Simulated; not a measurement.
# Zr4B4Ir2, r2SCAN: a self-consistent calculation at fixed positions

Program: an electronic-structure code (development build), plane waves with its own PAW datasets. The cell is a slab in vacuum. It was generated, and needn't be a real material.

## Input

Lengths are in Å, energies in eV and positions fractional. Keys for the starting density, mixing and convergence are left out.

```yaml
crystal:
  lattice:
    - [4.946706, 0.0, 0.0]
    - [-1.199482, 8.015285, 0.0]
    - [0.0, 0.0, 19.89278765]
  atoms:
    - { symbol: Zr, position: [0.436432, 0.819128, 0.53661938] }
    - { symbol: Zr, position: [0.7909, 0.108137, 0.42729054] }
    - { symbol: B, position: [0.400642, 0.499895, 0.50948194] }
    - { symbol: B, position: [0.840366, 0.4245, 0.46096457] }
    - { symbol: B, position: [0.941931, 0.849168, 0.49204435] }
    - { symbol: B, position: [0.248396, 0.091222, 0.4731999] }
    - { symbol: Ir, position: [0.055116, 0.28538, 0.52819696] }
    - { symbol: Ir, position: [0.175516, 0.651536, 0.4403481] }
    - { symbol: Zr, position: [0.932514, 0.586446, 0.56000518] }
    - { symbol: Zr, position: [0.562272, 0.227098, 0.57270946] }
kpoints:
  mp_grid: { grid: [4, 3, 1], shift: [0.0, 0.5, 0.0] }
magnetization:
  spin_polarized: false
scf:
  occupations: { method: fermi_dirac, width: 0.0734 }
  lower_state_search: "off"
hamiltonian:
  pseudopotentials: { kind: paw }
  xc: r2scan
efield:
  axis: 3
  dipole_correction: true
basis:
  ecutwfc: 500
```

## Result

- Free energy: -41293.7666 eV per cell, -4129.3767 eV per atom (its zero depends on the PAW datasets)
- Energy extrapolated to zero smearing: -41293.6758 eV per cell
- Valence electrons: 94
- k-points at the start of the run: 7
- Spin: not polarised

Electrons near each atom are the smooth valence density's integral over a sphere (radii in Å: Zr 1.40, B 1.15, Ir 1.40). The spheres may overlap, only waves up to 11 Å⁻¹ are summed, and the values aren't ionic charges.

| Atom | Electrons |
|---|---|
| Zr 1 | 10.01 |
| Zr 2 | 9.91 |
| B 3 | 2.53 |
| B 4 | 2.63 |
| B 5 | 2.47 |
| B 6 | 2.52 |
| Ir 7 | 16.33 |
| Ir 8 | 15.98 |
| Zr 9 | 10.14 |
| Zr 10 | 10.01 |

Long-wave Fourier components of the smooth valence density, as its integral over the cell times exp(-iG·r), in electrons:

| h k l | d, Å | Re | Im |
|---|---|---|---|
| 0 0 1 | 19.893 | -87.4 | 2.65 |
| 0 0 2 | 9.946 | 69.5 | -4.89 |
| 0 1 0 | 8.015 | -8.76 | -5.00 |
| 0 1 1 | 7.434 | 12.8 | 2.08 |
| 0 1 -1 | 7.434 | 3.97 | 6.87 |
| 0 0 3 | 6.631 | -45.5 | 6.63 |
| 0 1 2 | 6.241 | -15.2 | 0.95 |
| 0 1 -2 | 6.241 | 0.70 | -7.22 |
| 0 1 3 | 5.109 | 15.4 | -3.09 |
| 0 1 -3 | 5.109 | -4.51 | 6.23 |
| 0 0 4 | 4.973 | 21.0 | -8.01 |
| 1 0 0 | 4.892 | 14.8 | -5.88 |
| 1 0 1 | 4.751 | -15.9 | 2.49 |
| 1 0 -1 | 4.751 | -12.5 | 9.92 |

This state isn't known to be the ground state.
